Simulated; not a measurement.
# GeCu2Se4Cd, LDA +U: a self-consistent calculation at fixed positions

Program: an electronic-structure code (development build), plane waves with its own PAW datasets. The cell matches entry 1531472 of the Crystallography Open Database, at 0.970 times its volume per atom.

## Input

Lengths are in Å, energies in eV and positions fractional. Keys for the starting density, mixing and convergence are left out.

```yaml
crystal:
  lattice:
    - [0.0, 5.690885, 0.0]
    - [5.690885, 0.0, 0.0]
    - [2.845443, 2.845443, -5.471544]
  atoms:
    - { symbol: Ge, position: [0.5, 0.5, 0.0] }
    - { symbol: Cu, position: [0.25, 0.75, 0.5] }
    - { symbol: Cu, position: [0.75, 0.25, 0.5] }
    - { symbol: Se, position: [0.4042, 0.4042, 0.7326] }
    - { symbol: Se, position: [0.5958, 0.1368, 0.2674] }
    - { symbol: Se, position: [0.8632, 0.8632, 0.7326] }
    - { symbol: Se, position: [0.1368, 0.5958, 0.2674] }
    - { symbol: Cd, position: [0.0, 0.0, 0.0] }
kpoints:
  mp_grid: { grid: [4, 4, 4], shift: [0.0, 0.0, 0.5] }
magnetization:
  spin_polarized: false
scf:
  occupations: { method: gaussian, width: 0.0844 }
hamiltonian:
  pseudopotentials: { kind: paw }
  xc: lda
  hubbard:
    projectors: all-electron-ortho-atomic
    sites: [{ species: Cu, l: d, u: 6.49, j: 1.0 }]
    double_counting: amf
basis:
  ecutwfc: 420
```

## Result

- Free energy: -46980.4706 eV per cell, -5872.5588 eV per atom (its zero depends on the PAW datasets)
- Energy extrapolated to zero smearing: -46980.4706 eV per cell
- Valence electrons: 136
- k-points at the start of the run: 11
- Spin: not polarised

Electrons near each atom are the smooth valence density's integral over a sphere (radii in Å: Ge 1.40, Cu 1.40, Se 1.40, Cd 1.40). The spheres may overlap, only waves up to 11 Å⁻¹ are summed, and the values aren't ionic charges.

| Atom | Electrons |
|---|---|
| Ge 1 | 13.16 |
| Cu 2 | 18.66 |
| Cu 3 | 18.66 |
| Se 4 | 15.17 |
| Se 5 | 15.17 |
| Se 6 | 15.17 |
| Se 7 | 15.17 |
| Cd 8 | 18.75 |

Eigenvalues of the Hubbard occupation matrices (for one spin):

- Cu 2 3d: 0.97 0.98 0.98 0.99 0.99
- Cu 3 3d: 0.97 0.98 0.98 0.99 0.99

Long-wave Fourier components of the smooth valence density, as its integral over the cell times exp(-iG·r), in electrons:

| h k l | d, Å | Re | Im |
|---|---|---|---|
| 0 0 1 | 5.471 | -11.3 | 0.00 |
| 0 1 1 | 5.049 | 0.45 | 0.00 |
| 1 0 1 | 5.049 | 0.45 | 0.00 |
| 0 1 0 | 5.049 | 0.45 | 0.00 |
| 1 0 0 | 5.049 | 0.45 | 0.00 |
| 1 -1 0 | 4.024 | -4.97 | 0.00 |
| 1 1 1 | 4.024 | -4.97 | 0.00 |
| 1 1 2 | 3.242 | 54.1 | -44.6 |
| 1 -1 1 | 3.242 | 54.1 | 44.6 |
| 1 -1 -1 | 3.242 | 54.1 | -44.6 |
| 1 1 0 | 3.242 | 54.1 | 44.6 |
| 0 1 2 | 3.071 | 8.60 | 0.00 |
| 1 0 2 | 3.071 | 8.60 | 0.00 |
| 0 1 -1 | 3.071 | 8.60 | 0.00 |

This state isn't known to be the ground state.
